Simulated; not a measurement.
# LaAs, a composed functional: a self-consistent calculation at fixed positions

Program: an electronic-structure code (development build), plane waves with its own PAW datasets. The cell is a known structure type with other elements put in, at an estimated volume. It was generated, and needn't be a real material.

## Input

Lengths are in Å, energies in eV and positions fractional. Keys for the starting density, mixing and convergence are left out.

```yaml
crystal:
  lattice:
    - [0.0, 3.009359, 3.009359]
    - [3.009359, 0.0, 3.009359]
    - [3.009359, 3.009359, 0.0]
  atoms:
    - { symbol: La, position: [0.0, 0.0, 0.0] }
    - { symbol: As, position: [0.5, 0.5, 0.5] }
kpoints:
  mp_grid: { grid: [5, 5, 5], shift: [0.0, 0.0, 0.0] }
magnetization:
  spin_polarized: false
scf:
  occupations: { method: fermi_dirac }
  lower_state_search: "off"
hamiltonian:
  pseudopotentials: { kind: paw }
  xc: { exchange: { pbe: 0.15, rpbe: 0.85 }, correlation: lda }
basis:
  ecutwfc: 420
```

## Result

- Free energy: -11224.1706 eV per cell, -5612.0853 eV per atom (its zero depends on the PAW datasets)
- Energy extrapolated to zero smearing: -11224.1621 eV per cell
- Valence electrons: 26
- k-points at the start of the run: 10
- Spin: not polarised

Electrons near each atom are the smooth valence density's integral over a sphere (radii in Å: La 1.40, As 1.40). The spheres may overlap, only waves up to 11 Å⁻¹ are summed, and the values aren't ionic charges.

| Atom | Electrons |
|---|---|
| La 1 | 8.26 |
| As 2 | 14.35 |

Long-wave Fourier components of the smooth valence density, as its integral over the cell times exp(-iG·r), in electrons:

| h k l | d, Å | Re | Im |
|---|---|---|---|
| 0 0 1 | 3.475 | -6.12 | 0.00 |
| 0 1 0 | 3.475 | -6.12 | 0.00 |
| 1 0 0 | 3.475 | -6.12 | 0.00 |
| 1 1 1 | 3.475 | -6.12 | 0.00 |
| 0 1 1 | 3.009 | 14.3 | 0.00 |
| 1 0 1 | 3.009 | 14.3 | 0.00 |
| 1 1 0 | 3.009 | 14.3 | 0.00 |
| 0 1 -1 | 2.128 | 9.36 | 0.00 |
| 1 0 -1 | 2.128 | 9.36 | 0.00 |
| 1 1 2 | 2.128 | 9.36 | 0.00 |
| 1 2 1 | 2.128 | 9.36 | 0.00 |
| 1 -1 0 | 2.128 | 9.36 | 0.00 |
| 2 1 1 | 2.128 | 9.36 | 0.00 |
| 0 1 2 | 1.815 | -5.41 | 0.00 |

This state isn't known to be the ground state.
